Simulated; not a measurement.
# Ba4Sb4Tl2, PBE: a self-consistent calculation at fixed positions

Program: an electronic-structure code (development build), plane waves with its own PAW datasets. The cell is a known structure type with other elements put in, then strained and with its atoms displaced. It was generated, and needn't be a real material.

## Input

Lengths are in Å, energies in eV and positions fractional. Keys for the starting density, mixing and convergence are left out.

```yaml
crystal:
  lattice:
    - [0.030186, -0.130922, 7.34015]
    - [7.05504, -3.677306, 3.768369]
    - [7.173579, 3.96957, -3.707071]
  atoms:
    - { symbol: Ba, position: [0.264219, 0.104488, 0.640462] }
    - { symbol: Ba, position: [0.693165, 0.950867, 0.327284] }
    - { symbol: Ba, position: [0.192178, 0.667032, 0.06048] }
    - { symbol: Ba, position: [0.788405, 0.321735, 0.937279] }
    - { symbol: Sb, position: [0.276424, 0.834626, 0.390823] }
    - { symbol: Sb, position: [0.692735, 0.196405, 0.580494] }
    - { symbol: Sb, position: [0.184624, 0.422387, 0.823265] }
    - { symbol: Sb, position: [0.765189, 0.591134, 0.165586] }
    - { symbol: Tl, position: [0.287303, 0.485615, 0.508406] }
    - { symbol: Tl, position: [0.7594, 0.504488, 0.504962] }
kpoints:
  mp_grid: { grid: [4, 3, 3], shift: [0.5, 0.5, 0.0] }
magnetization:
  spin_polarized: false
scf:
  occupations: { method: fermi_dirac }
  lower_state_search: "off"
hamiltonian:
  pseudopotentials: { kind: paw }
  xc: pbe
basis:
  ecutwfc: 420
```

## Result

- Free energy: -72630.5961 eV per cell, -7263.0596 eV per atom (its zero depends on the PAW datasets)
- Energy extrapolated to zero smearing: -72630.5419 eV per cell
- Valence electrons: 126
- k-points at the start of the run: 18
- Spin: not polarised

Electrons near each atom are the smooth valence density's integral over a sphere (radii in Å: Ba 1.40, Sb 1.40, Tl 1.40). The spheres may overlap, only waves up to 11 Å⁻¹ are summed, and the values aren't ionic charges.

| Atom | Electrons |
|---|---|
| Ba 1 | 7.37 |
| Ba 2 | 7.33 |
| Ba 3 | 7.35 |
| Ba 4 | 7.35 |
| Sb 5 | 13.17 |
| Sb 6 | 13.27 |
| Sb 7 | 13.15 |
| Sb 8 | 13.11 |
| Tl 9 | 11.50 |
| Tl 10 | 11.47 |

Long-wave Fourier components of the smooth valence density, as its integral over the cell times exp(-iG·r), in electrons:

| h k l | d, Å | Re | Im |
|---|---|---|---|
| 0 1 1 | 7.110 | 24.9 | -0.23 |
| 0 0 1 | 6.753 | -26.0 | -1.39 |
| 1 1 0 | 6.545 | 3.16 | -0.85 |
| 0 1 0 | 6.531 | -27.9 | -3.38 |
| 1 0 -1 | 6.495 | 1.61 | -2.21 |
| 1 1 -1 | 5.344 | 1.54 | 2.20 |
| 1 0 0 | 5.155 | -0.96 | 0.40 |
| 1 0 -2 | 4.318 | -24.6 | -0.24 |
| 1 1 1 | 4.244 | -23.7 | -3.45 |
| 1 2 0 | 4.228 | 22.4 | 0.32 |
| 1 -1 -1 | 4.107 | 18.9 | 3.72 |
| 0 1 2 | 4.083 | -18.2 | 0.11 |
| 1 2 1 | 3.999 | 3.90 | -0.30 |
| 1 -1 -2 | 3.964 | 4.39 | 2.27 |

This state isn't known to be the ground state.
